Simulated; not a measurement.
# Co3TbSi2, a composed functional: a self-consistent calculation at fixed positions

Program: an electronic-structure code (development build), plane waves with its own PAW datasets. The cell is a known structure type with other elements put in, then strained and with its atoms displaced. It was generated, and needn't be a real material.

## Input

Lengths are in Å, energies in eV and positions fractional. Keys for the starting density, mixing and convergence are left out.

```yaml
crystal:
  lattice:
    - [4.40722, 7.406414, -0.126049]
    - [-4.303753, 7.346677, 0.019375]
    - [-0.067044, -0.028394, 3.983002]
  atoms:
    - { symbol: Co, position: [0.497221, 0.510503, 0.469154] }
    - { symbol: Co, position: [0.51933, 0.997205, 0.524172] }
    - { symbol: Co, position: [0.979551, 0.487819, 0.395739] }
    - { symbol: Tb, position: [0.998751, 0.013028, 0.961697] }
    - { symbol: Si, position: [0.319554, 0.329506, 0.116889] }
    - { symbol: Si, position: [0.612188, 0.719619, 0.037251] }
kpoints:
  mp_grid: { grid: [3, 3, 5], shift: [0.0, 0.0, 0.0] }
magnetization:
  spin_polarized: false
scf:
  occupations: { method: fermi_dirac }
  lower_state_search: "off"
hamiltonian:
  pseudopotentials: { kind: paw }
  xc:
    exchange: { pbe: { weight: 1.0, kappa: 0.791, mu: 0.1794 } }
    correlation: pbesol
basis:
  ecutwfc: 420
```

## Result

- Free energy: -26496.1263 eV per cell, -4416.0210 eV per atom (its zero depends on the PAW datasets)
- Energy extrapolated to zero smearing: -26495.2571 eV per cell
- Valence electrons: 78
- k-points at the start of the run: 23
- Spin: not polarised

Electrons near each atom are the smooth valence density's integral over a sphere (radii in Å: Co 1.39, Tb 1.40, Si 1.40). The spheres may overlap, only waves up to 11 Å⁻¹ are summed, and the values aren't ionic charges.

| Atom | Electrons |
|---|---|
| Co 1 | 15.79 |
| Co 2 | 15.84 |
| Co 3 | 15.79 |
| Tb 4 | 16.70 |
| Si 5 | 2.61 |
| Si 6 | 2.63 |

Long-wave Fourier components of the smooth valence density, as its integral over the cell times exp(-iG·r), in electrons:

| h k l | d, Å | Re | Im |
|---|---|---|---|
| 1 0 0 | 7.543 | -3.00 | 3.02 |
| 0 1 0 | 7.454 | -1.28 | -0.95 |
| 1 1 0 | 7.375 | -2.32 | -3.87 |
| 1 -1 0 | 4.353 | 3.68 | 5.29 |
| 2 1 0 | 4.306 | 4.26 | -7.34 |
| 1 2 0 | 4.257 | 3.18 | 4.27 |
| 0 0 1 | 3.981 | -22.5 | -7.76 |
| 2 0 0 | 3.771 | 53.4 | 0.50 |
| 0 2 0 | 3.727 | 51.9 | -0.65 |
| 2 2 0 | 3.688 | 51.6 | -0.81 |
| 1 0 -1 | 3.574 | 26.9 | 1.11 |
| 0 1 1 | 3.543 | 21.4 | 15.7 |
| 1 1 -1 | 3.524 | 22.9 | -7.11 |
| 1 1 1 | 3.483 | 20.2 | 7.36 |

This state isn't known to be the ground state.
